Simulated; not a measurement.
# Tl4O6, PBE: a self-consistent calculation at fixed positions

Program: an electronic-structure code (development build), plane waves with its own PAW datasets. The cell is a known structure type with other elements put in, then strained and with its atoms displaced. It was generated, and needn't be a real material.

## Input

Lengths are in Å, energies in eV and positions fractional. Keys for the starting density, mixing and convergence are left out.

```yaml
crystal:
  lattice:
    - [5.397017, 0.003176, 0.013788]
    - [0.003176, 5.217768, -0.197723]
    - [0.013788, -0.197723, 5.093254]
  atoms:
    - { symbol: Tl, position: [0.474934, 0.498054, 0.491533] }
    - { symbol: Tl, position: [0.498762, 0.999276, 0.011044] }
    - { symbol: Tl, position: [0.980587, 0.999984, 0.51686] }
    - { symbol: Tl, position: [0.013576, 0.515925, 0.004429] }
    - { symbol: O, position: [0.259963, 0.757462, 0.754019] }
    - { symbol: O, position: [0.223536, 0.750007, 0.241563] }
    - { symbol: O, position: [0.75413, 0.251995, 0.758299] }
    - { symbol: O, position: [0.245423, 0.260141, 0.724431] }
    - { symbol: O, position: [0.747044, 0.246055, 0.240869] }
    - { symbol: O, position: [0.748163, 0.737798, 0.261828] }
kpoints:
  mp_grid: { grid: [4, 4, 4], shift: [0.0, 0.5, 0.0] }
magnetization:
  spin_polarized: false
scf:
  occupations: { method: gaussian, width: 0.0617 }
  lower_state_search: "off"
hamiltonian:
  pseudopotentials: { kind: paw }
  xc: pbe
basis:
  ecutwfc: 420
```

## Result

- Free energy: -49168.8664 eV per cell, -4916.8866 eV per atom (its zero depends on the PAW datasets)
- Energy extrapolated to zero smearing: -49168.8635 eV per cell
- Valence electrons: 88
- k-points at the start of the run: 32
- Spin: not polarised

Electrons near each atom are the smooth valence density's integral over a sphere (radii in Å: Tl 1.40, O 0.95). The spheres may overlap, only waves up to 11 Å⁻¹ are summed, and the values aren't ionic charges.

| Atom | Electrons |
|---|---|
| Tl 1 | 11.33 |
| Tl 2 | 11.30 |
| Tl 3 | 11.41 |
| Tl 4 | 11.48 |
| O 5 | 5.63 |
| O 6 | 5.66 |
| O 7 | 5.58 |
| O 8 | 5.61 |
| O 9 | 5.58 |
| O 10 | 5.60 |

Long-wave Fourier components of the smooth valence density, as its integral over the cell times exp(-iG·r), in electrons:

| h k l | d, Å | Re | Im |
|---|---|---|---|
| 1 0 0 | 5.397 | 0.69 | -1.21 |
| 0 1 0 | 5.206 | -0.39 | 0.91 |
| 0 0 1 | 5.082 | -0.26 | -0.49 |
| 0 1 -1 | 3.784 | -10.1 | 0.14 |
| 1 1 0 | 3.750 | 10.1 | 3.90 |
| 1 -1 0 | 3.744 | -10.3 | 1.54 |
| 1 0 1 | 3.710 | 10.0 | 1.07 |
| 1 0 -1 | 3.690 | -9.98 | -0.83 |
| 0 1 1 | 3.505 | 10.0 | 2.23 |
| 1 -1 1 | 3.103 | -31.8 | -1.16 |
| 1 1 -1 | 3.094 | -27.2 | -1.94 |
| 1 1 1 | 2.946 | -23.9 | 0.27 |
| 1 -1 -1 | 2.933 | -27.1 | -2.82 |
| 2 0 0 | 2.699 | -0.69 | 1.33 |

This state isn't known to be the ground state.
